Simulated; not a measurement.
# Ru4Nd2, PBE: a self-consistent calculation at fixed positions

Program: an electronic-structure code (development build), plane waves with its own PAW datasets. The cell matches entry 1538953 of the Crystallography Open Database, at 1.045 times its volume per atom.

## Input

Lengths are in Å, energies in eV and positions fractional. Keys for the starting density, mixing and convergence are left out.

```yaml
crystal:
  lattice:
    - [0.0, 3.859885, 3.859885]
    - [3.859885, 0.0, 3.859885]
    - [3.859885, 3.859885, 0.0]
  atoms:
    - { symbol: Ru, position: [0.625, 0.625, 0.625] }
    - { symbol: Ru, position: [0.125, 0.625, 0.625] }
    - { symbol: Ru, position: [0.625, 0.625, 0.125] }
    - { symbol: Ru, position: [0.625, 0.125, 0.625] }
    - { symbol: Nd, position: [0.0, 0.0, 0.0] }
    - { symbol: Nd, position: [0.25, 0.25, 0.25] }
kpoints:
  mp_grid: { grid: [4, 4, 4], shift: [0.0, 0.0, 0.0] }
magnetization:
  spin_polarized: false
scf:
  occupations: { method: fermi_dirac }
  lower_state_search: "off"
hamiltonian:
  pseudopotentials: { kind: paw }
  xc: pbe
basis:
  ecutwfc: 420
```

## Result

- Free energy: -38175.0948 eV per cell, -6362.5158 eV per atom (its zero depends on the PAW datasets)
- Energy extrapolated to zero smearing: -38174.5705 eV per cell
- Valence electrons: 92
- k-points at the start of the run: 8
- Spin: not polarised

Electrons near each atom are the smooth valence density's integral over a sphere (radii in Å: Ru 1.40, Nd 1.40). The spheres may overlap, only waves up to 11 Å⁻¹ are summed, and the values aren't ionic charges.

| Atom | Electrons |
|---|---|
| Ru 1 | 15.10 |
| Ru 2 | 15.10 |
| Ru 3 | 15.10 |
| Ru 4 | 15.10 |
| Nd 5 | 11.62 |
| Nd 6 | 11.62 |

Long-wave Fourier components of the smooth valence density, as its integral over the cell times exp(-iG·r), in electrons:

| h k l | d, Å | Re | Im |
|---|---|---|---|
| 0 0 1 | 4.457 | -8.21 | 8.21 |
| 0 1 0 | 4.457 | -8.21 | 8.21 |
| 1 0 0 | 4.457 | -8.21 | 8.21 |
| 1 1 1 | 4.457 | -8.21 | -8.21 |
| 1 2 1 | 2.729 | 11.3 | 0.00 |
| 2 1 1 | 2.729 | 11.3 | 0.00 |
| 0 1 -1 | 2.729 | 11.3 | 0.00 |
| 1 0 -1 | 2.729 | 11.3 | 0.00 |
| 1 1 2 | 2.729 | 11.3 | 0.00 |
| 1 -1 0 | 2.729 | 11.3 | 0.00 |
| 0 1 2 | 2.328 | 14.6 | 14.6 |
| 0 2 1 | 2.328 | 14.6 | 14.6 |
| 1 0 2 | 2.328 | 14.6 | 14.6 |
| 1 1 -1 | 2.328 | 14.6 | -14.6 |

This state isn't known to be the ground state.
